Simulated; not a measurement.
# As2Mn2Se7, a composed functional: a self-consistent calculation at fixed positions

Program: an electronic-structure code (development build), plane waves with its own PAW datasets. The cell is a known structure type with other elements put in, at an estimated volume. It was generated, and needn't be a real material.

## Input

Lengths are in Å, energies in eV and positions fractional. Keys for the starting density, mixing and convergence are left out.

```yaml
crystal:
  lattice:
    - [4.215273, 5.47178, 0.0]
    - [4.215273, -5.47178, 0.0]
    - [1.321349, 0.0, -5.852326]
  atoms:
    - { symbol: As, position: [0.77188, 0.77188, 0.4066] }
    - { symbol: As, position: [0.22812, 0.22812, 0.5934] }
    - { symbol: Mn, position: [0.69269, 0.30731, 0.0] }
    - { symbol: Mn, position: [0.30731, 0.69269, 0.0] }
    - { symbol: Se, position: [0.6069, 0.6069, 0.7208] }
    - { symbol: Se, position: [0.3931, 0.3931, 0.2792] }
    - { symbol: Se, position: [0.0, 0.0, 0.5] }
    - { symbol: Se, position: [0.6086, 0.926, 0.2164] }
    - { symbol: Se, position: [0.074, 0.3914, 0.7836] }
    - { symbol: Se, position: [0.3914, 0.074, 0.7836] }
    - { symbol: Se, position: [0.926, 0.6086, 0.2164] }
kpoints:
  mp_grid: { grid: [3, 3, 3], shift: [0.0, 0.0, 0.5] }
magnetization:
  spin_polarized: false
scf:
  occupations: { method: cold, width: 0.016 }
  lower_state_search: "off"
hamiltonian:
  pseudopotentials: { kind: paw }
  xc: { exchange: { b88: 0.11, rpw86: 0.89 }, correlation: lda }
basis:
  ecutwfc: 420
```

## Result

- Free energy: -56498.9484 eV per cell, -5136.2680 eV per atom (its zero depends on the PAW datasets)
- Energy extrapolated to zero smearing: -56498.9480 eV per cell
- Valence electrons: 172
- k-points at the start of the run: 10
- Spin: not polarised

Electrons near each atom are the smooth valence density's integral over a sphere (radii in Å: As 1.40, Mn 1.40, Se 1.40). The spheres may overlap, only waves up to 11 Å⁻¹ are summed, and the values aren't ionic charges.

| Atom | Electrons |
|---|---|
| As 1 | 15.43 |
| As 2 | 15.43 |
| Mn 3 | 14.02 |
| Mn 4 | 14.02 |
| Se 5 | 15.31 |
| Se 6 | 15.31 |
| Se 7 | 15.64 |
| Se 8 | 15.28 |
| Se 9 | 15.28 |
| Se 10 | 15.28 |
| Se 11 | 15.28 |

Long-wave Fourier components of the smooth valence density, as its integral over the cell times exp(-iG·r), in electrons:

| h k l | d, Å | Re | Im |
|---|---|---|---|
| 0 1 0 | 6.574 | -10.7 | 0.00 |
| 1 0 0 | 6.574 | -10.7 | 0.00 |
| 0 0 1 | 5.852 | -2.71 | 0.00 |
| 1 -1 0 | 5.472 | 25.0 | 0.00 |
| 0 1 1 | 4.812 | 4.76 | 0.00 |
| 1 0 1 | 4.812 | 4.76 | 0.00 |
| 1 1 0 | 4.112 | -29.8 | 0.00 |
| 0 1 -1 | 4.033 | -43.4 | 0.00 |
| 1 0 -1 | 4.033 | -43.4 | 0.00 |
| 1 -1 1 | 3.997 | -58.7 | 0.00 |
| 1 -1 -1 | 3.997 | -58.7 | 0.00 |
| 1 1 1 | 3.779 | 55.3 | 0.00 |
| 1 -2 0 | 3.334 | 10.9 | 0.00 |
| 2 -1 0 | 3.334 | 10.9 | 0.00 |

This state isn't known to be the ground state.
